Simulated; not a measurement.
# Ag, PBE: a self-consistent calculation at fixed positions

Program: an electronic-structure code (development build), plane waves with its own PAW datasets. The cell is a known structure type with other elements put in, then strained and with its atoms displaced. It was generated, and needn't be a real material.

## Input

Lengths are in Å, energies in eV and positions fractional. Keys for the starting density, mixing and convergence are left out.

```yaml
crystal:
  lattice:
    - [-0.009239, 2.138387, 2.098167]
    - [2.111599, -0.027109, 2.116037]
    - [2.124263, 2.168921, -0.039773]
  atoms:
    - { symbol: Ag, position: [0.066747, 0.89972, 0.014556] }
kpoints:
  mp_grid: { grid: [7, 7, 7], shift: [0.0, 0.0, 0.5] }
magnetization:
  spin_polarized: false
scf:
  occupations: { method: fermi_dirac }
  lower_state_search: "off"
hamiltonian:
  pseudopotentials: { kind: paw }
  xc: pbe
basis:
  ecutwfc: 420
```

## Result

- Free energy: -7590.5206 eV per cell, -7590.5206 eV per atom (its zero depends on the PAW datasets)
- Energy extrapolated to zero smearing: -7590.5155 eV per cell
- Valence electrons: 19
- k-points at the start of the run: 172
- Spin: not polarised

Electrons near each atom are the smooth valence density's integral over a sphere (radii in Å: Ag 1.40). The spheres may overlap, only waves up to 11 Å⁻¹ are summed, and the values aren't ionic charges.

| Atom | Electrons |
|---|---|
| Ag 1 | 17.96 |

Long-wave Fourier components of the smooth valence density, as its integral over the cell times exp(-iG·r), in electrons:

| h k l | d, Å | Re | Im |
|---|---|---|---|
| 0 0 1 | 2.501 | 10.8 | -0.99 |
| 0 1 0 | 2.481 | 8.68 | 6.32 |
| 1 0 0 | 2.455 | 9.70 | -4.33 |
| 1 1 1 | 2.440 | 10.5 | 1.26 |
| 1 0 1 | 2.167 | 8.09 | -4.54 |
| 1 1 0 | 2.126 | 8.87 | 1.90 |
| 0 1 1 | 2.123 | 7.77 | 4.64 |
| 0 1 -1 | 1.538 | 4.02 | 3.53 |
| 1 1 2 | 1.517 | 5.19 | 0.14 |
| 1 -1 0 | 1.515 | 2.58 | -4.49 |
| 1 0 -1 | 1.510 | 4.86 | -1.65 |
| 2 1 1 | 1.498 | 4.82 | -1.49 |
| 1 2 1 | 1.494 | 3.68 | 3.42 |
| 1 0 2 | 1.313 | 2.96 | -2.03 |

This state isn't known to be the ground state.
